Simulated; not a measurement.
# Cs2NaAgCl6, PBE: a self-consistent calculation at fixed positions

Program: an electronic-structure code (development build), plane waves with its own PAW datasets. The cell is a known structure type with other elements put in, then strained and with its atoms displaced. It was generated, and needn't be a real material.

## Input

Lengths are in Å, energies in eV and positions fractional. Keys for the starting density, mixing and convergence are left out.

```yaml
crystal:
  lattice:
    - [0.001555, 5.210303, 5.083313]
    - [5.077256, -0.004959, 5.089827]
    - [5.091039, 5.2306, -0.018742]
  atoms:
    - { symbol: Cs, position: [0.232299, 0.274989, 0.252095] }
    - { symbol: Cs, position: [0.733735, 0.722073, 0.788807] }
    - { symbol: Na, position: [0.521274, 0.49392, 0.46713] }
    - { symbol: Ag, position: [0.01357, 0.987888, 0.990853] }
    - { symbol: Cl, position: [0.247041, 0.797389, 0.778552] }
    - { symbol: Cl, position: [0.782154, 0.223679, 0.744093] }
    - { symbol: Cl, position: [0.76617, 0.23161, 0.248308] }
    - { symbol: Cl, position: [0.22352, 0.785564, 0.234778] }
    - { symbol: Cl, position: [0.793954, 0.764604, 0.214452] }
    - { symbol: Cl, position: [0.274454, 0.254118, 0.747673] }
kpoints:
  mp_grid: { grid: [3, 3, 3], shift: [0.5, 0.0, 0.0] }
magnetization:
  spin_polarized: false
scf:
  occupations: { method: methfessel_paxton, width: 0.0843 }
  lower_state_search: "off"
hamiltonian:
  pseudopotentials: { kind: paw }
  xc: pbe
basis:
  ecutwfc: 420
```

## Result

- Free energy: -26906.3199 eV per cell, -2690.6320 eV per atom (its zero depends on the PAW datasets)
- Energy extrapolated to zero smearing: -26906.3194 eV per cell
- Valence electrons: 88
- k-points at the start of the run: 14
- Spin: not polarised

Electrons near each atom are the smooth valence density's integral over a sphere (radii in Å: Cs 1.40, Na 1.40, Ag 1.40, Cl 1.28). The spheres may overlap, only waves up to 11 Å⁻¹ are summed, and the values aren't ionic charges.

| Atom | Electrons |
|---|---|
| Cs 1 | 6.69 |
| Cs 2 | 6.70 |
| Na 3 | 8.39 |
| Ag 4 | 18.47 |
| Cl 5 | 6.42 |
| Cl 6 | 6.20 |
| Cl 7 | 6.20 |
| Cl 8 | 6.24 |
| Cl 9 | 6.30 |
| Cl 10 | 6.20 |

Long-wave Fourier components of the smooth valence density, as its integral over the cell times exp(-iG·r), in electrons:

| h k l | d, Å | Re | Im |
|---|---|---|---|
| 0 0 1 | 5.947 | 13.0 | -0.81 |
| 0 1 0 | 5.926 | 11.6 | 0.50 |
| 1 1 1 | 5.918 | 12.2 | -0.79 |
| 1 0 0 | 5.916 | 12.4 | -0.55 |
| 1 0 1 | 5.223 | 23.4 | -2.65 |
| 1 1 0 | 5.096 | 23.5 | -1.15 |
| 0 1 1 | 5.083 | 23.5 | 8.40 |
| 0 1 -1 | 3.656 | 20.4 | 2.54 |
| 1 1 2 | 3.648 | 20.9 | 3.99 |
| 2 1 1 | 3.639 | 20.7 | 1.14 |
| 1 -1 0 | 3.637 | 20.9 | -4.61 |
| 1 0 -1 | 3.603 | 20.1 | -0.74 |
| 1 2 1 | 3.595 | 21.3 | 6.99 |
| 1 0 2 | 3.142 | 5.12 | -1.66 |

This state isn't known to be the ground state.
